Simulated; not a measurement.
# Cu2V4O7, PBE +U: a self-consistent calculation at fixed positions

Program: an electronic-structure code (development build), plane waves with its own PAW datasets. The cell is a known structure type with other elements put in, at an estimated volume. It was generated, and needn't be a real material.

## Input

Lengths are in Å, energies in eV and positions fractional. Keys for the starting density, mixing and convergence are left out.

```yaml
crystal:
  lattice:
    - [0.0, 4.02515641, 4.02515641]
    - [4.02515641, 0.0, 4.02515641]
    - [4.02515641, 4.02515641, 0.0]
  atoms:
    - { symbol: Cu, position: [0.0, 0.0, 0.0], spin: 1.0 }
    - { symbol: Cu, position: [0.25, 0.25, 0.25], spin: 1.0 }
    - { symbol: V, position: [0.6158, 0.6158, 0.6158], spin: 2.0 }
    - { symbol: V, position: [0.1526, 0.6158, 0.6158], spin: 2.0 }
    - { symbol: V, position: [0.6158, 0.6158, 0.1526], spin: 2.0 }
    - { symbol: V, position: [0.6158, 0.1526, 0.6158], spin: 2.0 }
    - { symbol: O, position: [0.757, 0.243, 0.243], spin: 0.0 }
    - { symbol: O, position: [0.757, 0.243, 0.757], spin: 0.0 }
    - { symbol: O, position: [0.243, 0.757, 0.757], spin: 0.0 }
    - { symbol: O, position: [0.243, 0.757, 0.243], spin: 0.0 }
    - { symbol: O, position: [0.757, 0.757, 0.243], spin: 0.0 }
    - { symbol: O, position: [0.243, 0.243, 0.757], spin: 0.0 }
    - { symbol: O, position: [0.75, 0.75, 0.75], spin: 0.0 }
kpoints:
  mp_grid: { grid: [4, 4, 4], shift: [0.0, 0.0, 0.0] }
magnetization:
  spin_polarized: true
scf:
  occupations: { method: fermi_dirac }
hamiltonian:
  pseudopotentials: { kind: paw }
  xc: pbe
  hubbard:
    projectors: all-electron-ortho-atomic
    sites:
      - { species: Cu, l: d, u_eff: 5.82 }
      - { species: V, l: d, u_eff: 4.37 }
basis:
  ecutwfc: 420
```

## Result

- Free energy: -28853.6005 eV per cell, -2219.5077 eV per atom (its zero depends on the PAW datasets)
- Energy extrapolated to zero smearing: -28853.5563 eV per cell
- Valence electrons: 132
- k-points at the start of the run: 36 (the crystal's symmetry wasn't imposed)
- Spin: collinear
- Total spin moment of the cell: about 7.6 μB

Electrons near each atom are the smooth valence density's integral over a sphere (radii in Å: Cu 1.40, V 1.40, O 0.95). The spheres may overlap, only waves up to 11 Å⁻¹ are summed, and the values aren't ionic charges. The spin moments are the program's own, from other spheres that don't overlap.

| Atom | Electrons | Spin moment, μB |
|---|---|---|
| Cu 1 | 19.51 | -0.47 |
| Cu 2 | 17.96 | 0.03 |
| V 3 | 14.49 | 1.36 |
| V 4 | 14.49 | 1.36 |
| V 5 | 14.49 | 1.36 |
| V 6 | 14.49 | 1.36 |
| O 7 | 5.93 | -0.07 |
| O 8 | 5.93 | -0.07 |
| O 9 | 5.93 | -0.07 |
| O 10 | 5.93 | -0.07 |
| O 11 | 5.92 | -0.09 |
| O 12 | 5.92 | -0.09 |
| O 13 | 5.97 | 0.02 |

Long-wave Fourier components of the smooth valence density, as its integral over the cell times exp(-iG·r), in electrons:

| h k l | d, Å | Re | Im |
|---|---|---|---|
| 0 0 1 | 4.648 | 0.68 | 0.85 |
| 0 1 0 | 4.648 | 0.68 | 0.85 |
| 1 0 0 | 4.648 | 0.68 | 0.85 |
| 1 1 1 | 4.648 | 0.68 | -0.85 |
| 0 1 1 | 4.025 | 9.77 | 0.00 |
| 1 0 1 | 4.025 | 9.77 | 0.00 |
| 1 1 0 | 4.025 | 9.80 | 0.00 |
| 1 2 1 | 2.846 | 24.8 | 0.00 |
| 2 1 1 | 2.846 | 24.8 | 0.00 |
| 0 1 -1 | 2.846 | 24.8 | 0.00 |
| 1 0 -1 | 2.846 | 24.8 | 0.00 |
| 1 1 2 | 2.846 | 24.8 | 0.00 |
| 1 -1 0 | 2.846 | 24.8 | 0.00 |
| 0 1 2 | 2.427 | 21.7 | 19.5 |

This state isn't known to be the ground state.
